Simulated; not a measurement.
# ReO6Ba2Ca, PBE: a self-consistent calculation at fixed positions

Program: an electronic-structure code (development build), plane waves with its own PAW datasets. The cell is disordered. It was generated, and needn't be a real material.

## Input

Lengths are in Å, energies in eV and positions fractional. Keys for the starting density, mixing and convergence are left out.

```yaml
crystal:
  lattice:
    - [4.773055, 0.53134, -0.249679]
    - [1.221176, 5.407037, -0.666292]
    - [1.453152, -0.004963, 6.076306]
  atoms:
    - { symbol: Re, position: [0.924927, 0.191197, 0.621363] }
    - { symbol: O, position: [0.507786, 0.085825, 0.449921] }
    - { symbol: O, position: [0.030989, 0.540946, 0.656857] }
    - { symbol: O, position: [0.133205, 0.070959, 0.956378] }
    - { symbol: O, position: [0.818053, 0.120797, 0.300799] }
    - { symbol: O, position: [0.293738, 0.391306, 0.815134] }
    - { symbol: O, position: [0.411187, 0.723411, 0.239846] }
    - { symbol: Ba, position: [0.692115, 0.915541, 0.965934] }
    - { symbol: Ba, position: [0.087819, 0.448715, 0.233681] }
    - { symbol: Ca, position: [0.454262, 0.663849, 0.594963] }
kpoints:
  mp_grid: { grid: [4, 4, 3], shift: [0.5, 0.5, 0.5] }
magnetization:
  spin_polarized: false
scf:
  occupations: { method: fermi_dirac, width: 0.0369 }
  lower_state_search: "off"
hamiltonian:
  pseudopotentials: { kind: paw }
  xc: pbe
basis:
  ecutwfc: 420
```

## Result

- Free energy: -27980.0932 eV per cell, -2798.0093 eV per atom (its zero depends on the PAW datasets)
- Energy extrapolated to zero smearing: -27980.0700 eV per cell
- Valence electrons: 81
- k-points at the start of the run: 24
- Spin: not polarised

Electrons near each atom are the smooth valence density's integral over a sphere (radii in Å: Re 1.40, O 0.95, Ba 1.40, Ca 1.40). The spheres may overlap, only waves up to 11 Å⁻¹ are summed, and the values aren't ionic charges.

| Atom | Electrons |
|---|---|
| Re 1 | 13.24 |
| O 2 | 5.42 |
| O 3 | 5.56 |
| O 4 | 5.52 |
| O 5 | 5.48 |
| O 6 | 5.44 |
| O 7 | 5.54 |
| Ba 8 | 7.53 |
| Ba 9 | 7.53 |
| Ca 10 | 8.66 |

Long-wave Fourier components of the smooth valence density, as the integral over the cell of the density times exp(-iG·r), in electrons:

| h k l | d, Å | Re | Im |
|---|---|---|---|
| 0 0 1 | 6.089 | -10.1 | 6.17 |
| 0 1 0 | 5.221 | 2.84 | -8.60 |
| 1 0 0 | 4.433 | 5.35 | -2.68 |
| 0 1 -1 | 4.258 | 0.03 | 8.21 |
| 1 1 0 | 4.173 | 2.46 | -4.57 |
| 1 0 1 | 4.018 | 3.33 | 1.37 |
| 0 1 1 | 3.723 | 8.90 | -0.07 |
| 1 1 1 | 3.603 | -6.00 | 4.00 |
| 1 1 -1 | 3.300 | -7.59 | 3.81 |
| 1 0 -1 | 3.266 | -0.87 | -9.90 |
| 0 0 2 | 3.044 | -3.14 | -6.58 |
| 1 -1 0 | 2.915 | -4.59 | 25.5 |
| 1 -1 1 | 2.884 | 10.7 | 1.21 |
| 1 0 2 | 2.806 | -2.61 | -3.79 |

This state isn't known to be the ground state.
